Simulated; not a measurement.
# CoRhSb2S2, a composed functional: a self-consistent calculation at fixed positions

Program: an electronic-structure code (development build), plane waves with its own PAW datasets. The cell is a crystal's, with a point defect. It was generated, and needn't be a real material.

## Input

Lengths are in Å, energies in eV and positions fractional. Keys for the starting density, mixing and convergence are left out.

```yaml
crystal:
  lattice:
    - [4.638148, -0.040711, 0.019187]
    - [-0.04889, 5.505372, 0.146385]
    - [0.014206, 0.090252, 3.683881]
  atoms:
    - { symbol: Co, position: [0.279129, 0.969859, 0.040644] }
    - { symbol: Rh, position: [0.72937, 0.505603, 0.510507] }
    - { symbol: Sb, position: [0.058221, 0.392626, 0.047205] }
    - { symbol: Sb, position: [0.952092, 0.858111, 0.456367] }
    - { symbol: S, position: [0.499188, 0.639425, 0.983214] }
    - { symbol: S, position: [0.573566, 0.117188, 0.521195] }
kpoints:
  mp_grid: { grid: [4, 4, 5], shift: [0.5, 0.5, 0.5] }
magnetization:
  spin_polarized: false
scf:
  occupations: { method: fermi_dirac }
  lower_state_search: "off"
hamiltonian:
  pseudopotentials: { kind: paw }
  xc: { exchange: slater, correlation: vwn5 }
basis:
  ecutwfc: 420
```

## Result

- Free energy: -25754.4901 eV per cell, -4292.4150 eV per atom (its zero depends on the PAW datasets)
- Energy extrapolated to zero smearing: -25754.4765 eV per cell
- Valence electrons: 76
- k-points at the start of the run: 40
- Spin: not polarised

Electrons near each atom are the smooth valence density's integral over a sphere (radii in Å: Co 1.39, Rh 1.40, Sb 1.40, S 1.32). The spheres may overlap, only waves up to 11 Å⁻¹ are summed, and the values aren't ionic charges.

| Atom | Electrons |
|---|---|
| Co 1 | 17.40 |
| Rh 2 | 17.40 |
| Sb 3 | 13.47 |
| Sb 4 | 13.89 |
| S 5 | 5.87 |
| S 6 | 5.66 |

Long-wave Fourier components of the smooth valence density, as its integral over the cell times exp(-iG·r), in electrons:

| h k l | d, Å | Re | Im |
|---|---|---|---|
| 0 1 0 | 5.500 | -0.88 | 5.78 |
| 1 0 0 | 4.638 | 9.58 | 0.22 |
| 0 0 1 | 3.680 | 0.96 | -7.66 |
| 1 -1 0 | 3.577 | -0.81 | -20.1 |
| 1 1 0 | 3.514 | -3.68 | -18.9 |
| 0 1 1 | 3.134 | 8.06 | -9.80 |
| 0 1 -1 | 2.989 | 6.36 | -3.08 |
| 1 0 1 | 2.895 | -5.51 | -33.3 |
| 1 0 -1 | 2.871 | 2.80 | -23.9 |
| 0 2 0 | 2.750 | 21.0 | 15.5 |
| 1 -1 -1 | 2.600 | -11.0 | 10.9 |
| 1 1 1 | 2.593 | -9.74 | -13.0 |
| 1 -1 1 | 2.532 | -13.8 | 11.4 |
| 1 1 -1 | 2.493 | -7.13 | -15.3 |

This state isn't known to be the ground state.
